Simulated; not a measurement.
# RuBr2, RPBE: a self-consistent calculation at fixed positions

Program: an electronic-structure code (development build), plane waves with its own PAW datasets. The cell is a known structure type with other elements put in, at an estimated volume. It was generated, and needn't be a real material.

## Input

Lengths are in Å, energies in eV and positions fractional. Keys for the starting density, mixing and convergence are left out.

```yaml
crystal:
  lattice:
    - [3.64016718, 0.0, 0.0]
    - [-1.82008359, 3.1524797, 0.0]
    - [-1.82008359, 1.0508269, 6.11513626]
  atoms:
    - { symbol: Ru, position: [0.0, 0.0, 0.0] }
    - { symbol: Br, position: [0.25, 0.75, 0.75] }
    - { symbol: Br, position: [0.75, 0.25, 0.25] }
kpoints:
  mp_grid: { grid: [6, 6, 3], shift: [0.0, 0.0, 0.5] }
magnetization:
  spin_polarized: false
scf:
  occupations: { method: fermi_dirac, width: 0.0116 }
  lower_state_search: "off"
hamiltonian:
  pseudopotentials: { kind: paw }
  xc: rpbe
basis:
  ecutwfc: 420
```

## Result

- Free energy: -11464.7664 eV per cell, -3821.5888 eV per atom (its zero depends on the PAW datasets)
- Energy extrapolated to zero smearing: -11464.7664 eV per cell
- Valence electrons: 30
- k-points at the start of the run: 34
- Spin: not polarised

Electrons near each atom are the smooth valence density's integral over a sphere (radii in Å: Ru 1.40, Br 1.40). The spheres may overlap, only waves up to 11 Å⁻¹ are summed, and the values aren't ionic charges.

| Atom | Electrons |
|---|---|
| Ru 1 | 14.99 |
| Br 2 | 6.13 |
| Br 3 | 6.13 |

Long-wave Fourier components of the smooth valence density, as its integral over the cell times exp(-iG·r), in electrons:

| h k l | d, Å | Re | Im |
|---|---|---|---|
| 0 0 1 | 6.115 | 14.0 | 0.00 |
| 0 1 0 | 3.107 | 9.98 | 0.00 |
| 1 -1 -1 | 3.107 | 9.98 | 0.00 |
| 1 0 0 | 3.107 | 9.98 | 0.00 |
| 0 0 2 | 3.058 | 4.05 | 0.00 |
| 0 1 1 | 2.981 | 4.03 | 0.00 |
| 1 0 -1 | 2.981 | 4.03 | 0.00 |
| 1 -1 0 | 2.981 | 4.03 | 0.00 |
| 0 1 -1 | 2.598 | 12.4 | 0.00 |
| 1 0 1 | 2.598 | 12.4 | 0.00 |
| 1 -1 -2 | 2.598 | 12.4 | 0.00 |
| 0 1 2 | 2.391 | 7.58 | 0.00 |
| 1 -1 1 | 2.391 | 7.58 | 0.00 |
| 1 0 -2 | 2.391 | 7.58 | 0.00 |

This state isn't known to be the ground state.
